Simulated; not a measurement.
# PbPd, a composed functional: a self-consistent calculation at fixed positions

Program: an electronic-structure code (development build), plane waves with its own PAW datasets. The cell is a known structure type with other elements put in, at an estimated volume. It was generated, and needn't be a real material.

## Input

Lengths are in Å, energies in eV and positions fractional. Keys for the starting density, mixing and convergence are left out.

```yaml
crystal:
  lattice:
    - [0.0, 2.844981, 2.844981]
    - [2.844981, 0.0, 2.844981]
    - [2.844981, 2.844981, 0.0]
  atoms:
    - { symbol: Pb, position: [0.0, 0.0, 0.0] }
    - { symbol: Pd, position: [0.5, 0.5, 0.5] }
kpoints:
  mp_grid: { grid: [6, 6, 6], shift: [0.0, 0.0, 0.0] }
magnetization:
  spin_polarized: false
scf:
  occupations: { method: fermi_dirac }
  lower_state_search: "off"
hamiltonian:
  pseudopotentials: { kind: paw }
  xc: { exchange: r2scan, correlation: pbe }
basis:
  ecutwfc: 500
```

## Result

- Free energy: -18904.5962 eV per cell, -9452.2981 eV per atom (its zero depends on the PAW datasets)
- Energy extrapolated to zero smearing: -18904.5838 eV per cell
- Valence electrons: 32
- k-points at the start of the run: 16
- Spin: not polarised

Electrons near each atom are the smooth valence density's integral over a sphere (radii in Å: Pb 1.40, Pd 1.40). The spheres may overlap, only waves up to 11 Å⁻¹ are summed, and the values aren't ionic charges.

| Atom | Electrons |
|---|---|
| Pb 1 | 12.04 |
| Pd 2 | 17.30 |

Long-wave Fourier components of the smooth valence density, as the integral over the cell of the density times exp(-iG·r), in electrons:

| h k l | d, Å | Re | Im |
|---|---|---|---|
| 0 0 1 | 3.285 | -4.36 | 0.00 |
| 0 1 0 | 3.285 | -4.36 | 0.00 |
| 1 0 0 | 3.285 | -4.36 | 0.00 |
| 1 1 1 | 3.285 | -4.36 | 0.00 |
| 0 1 1 | 2.845 | 18.2 | 0.00 |
| 1 0 1 | 2.845 | 18.2 | 0.00 |
| 1 1 0 | 2.845 | 18.2 | 0.00 |
| 0 1 -1 | 2.012 | 11.9 | 0.00 |
| 1 0 -1 | 2.012 | 11.9 | 0.00 |
| 1 1 2 | 2.012 | 11.9 | 0.00 |
| 1 2 1 | 2.012 | 11.9 | 0.00 |
| 1 -1 0 | 2.012 | 11.9 | 0.00 |
| 2 1 1 | 2.012 | 11.9 | 0.00 |
| 0 1 2 | 1.716 | -2.52 | 0.00 |

This state isn't known to be the ground state.
